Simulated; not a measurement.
# Sc4Si8Rh4, r2SCAN: a self-consistent calculation at fixed positions

Program: an electronic-structure code (development build), plane waves with its own PAW datasets. The cell is strained, with displaced atoms. It was generated, and needn't be a real material.

## Input

Lengths are in Å, energies in eV and positions fractional. Keys for the starting density, mixing and convergence are left out.

```yaml
crystal:
  lattice:
    - [6.355737, 0.044303, -0.00674]
    - [0.028341, 3.836108, 0.086026]
    - [-0.010194, 0.203407, 9.666448]
  atoms:
    - { symbol: Sc, position: [0.234698, 0.257686, 0.301231] }
    - { symbol: Sc, position: [0.261068, 0.759429, 0.818086] }
    - { symbol: Sc, position: [0.736381, 0.225716, 0.199803] }
    - { symbol: Sc, position: [0.739302, 0.815289, 0.68178] }
    - { symbol: Si, position: [0.217578, 0.230387, 0.032358] }
    - { symbol: Si, position: [0.283546, 0.724502, 0.536761] }
    - { symbol: Si, position: [0.733689, 0.322746, 0.486729] }
    - { symbol: Si, position: [0.806313, 0.746701, 0.961522] }
    - { symbol: Rh, position: [0.58669, 0.23809, 0.893855] }
    - { symbol: Rh, position: [0.906776, 0.75706, 0.374343] }
    - { symbol: Rh, position: [0.092873, 0.208775, 0.596888] }
    - { symbol: Rh, position: [0.414678, 0.752909, 0.10582] }
    - { symbol: Si, position: [0.970877, 0.255081, 0.83846] }
    - { symbol: Si, position: [0.553154, 0.819681, 0.358209] }
    - { symbol: Si, position: [0.475031, 0.257481, 0.660893] }
    - { symbol: Si, position: [0.012113, 0.725371, 0.171805] }
kpoints:
  mp_grid: { grid: [3, 5, 2], shift: [0.0, 0.0, 0.0] }
magnetization:
  spin_polarized: false
scf:
  occupations: { method: gaussian, width: 0.1023 }
  lower_state_search: "off"
hamiltonian:
  pseudopotentials: { kind: paw }
  xc: r2scan
basis:
  ecutwfc: 500
```

## Result

- Free energy: -39347.3071 eV per cell, -2459.2067 eV per atom (its zero depends on the PAW datasets)
- Energy extrapolated to zero smearing: -39347.2994 eV per cell
- Valence electrons: 144
- k-points at the start of the run: 16
- Spin: not polarised

Electrons near each atom are the smooth valence density's integral over a sphere (radii in Å: Sc 1.40, Si 1.40, Rh 1.40). The spheres may overlap, only waves up to 11 Å⁻¹ are summed, and the values aren't ionic charges.

| Atom | Electrons |
|---|---|
| Sc 1 | 9.76 |
| Sc 2 | 9.75 |
| Sc 3 | 9.86 |
| Sc 4 | 9.89 |
| Si 5 | 3.76 |
| Si 6 | 3.82 |
| Si 7 | 3.92 |
| Si 8 | 3.69 |
| Rh 9 | 16.61 |
| Rh 10 | 17.00 |
| Rh 11 | 16.67 |
| Rh 12 | 16.53 |
| Si 13 | 3.79 |
| Si 14 | 3.91 |
| Si 15 | 3.97 |
| Si 16 | 4.24 |

Long-wave Fourier components of the smooth valence density, as its integral over the cell times exp(-iG·r), in electrons:

| h k l | d, Å | Re | Im |
|---|---|---|---|
| 0 0 1 | 9.659 | 0.09 | -2.27 |
| 1 0 0 | 6.355 | -1.10 | 0.91 |
| 1 0 -1 | 5.316 | -32.0 | 2.00 |
| 1 0 1 | 5.303 | -29.6 | -4.52 |
| 0 0 2 | 4.830 | -8.81 | 0.76 |
| 1 0 -2 | 3.850 | 8.59 | -4.42 |
| 1 0 2 | 3.841 | -11.1 | -0.83 |
| 0 1 0 | 3.833 | 8.84 | -0.11 |
| 0 1 1 | 3.617 | 6.37 | 4.93 |
| 0 1 -1 | 3.511 | -10.2 | -2.49 |
| 1 1 0 | 3.304 | 0.45 | 1.80 |
| 1 -1 0 | 3.262 | 1.45 | 2.82 |
| 0 0 3 | 3.220 | 1.36 | 7.53 |
| 2 0 0 | 3.178 | -6.57 | -2.01 |

This state isn't known to be the ground state.
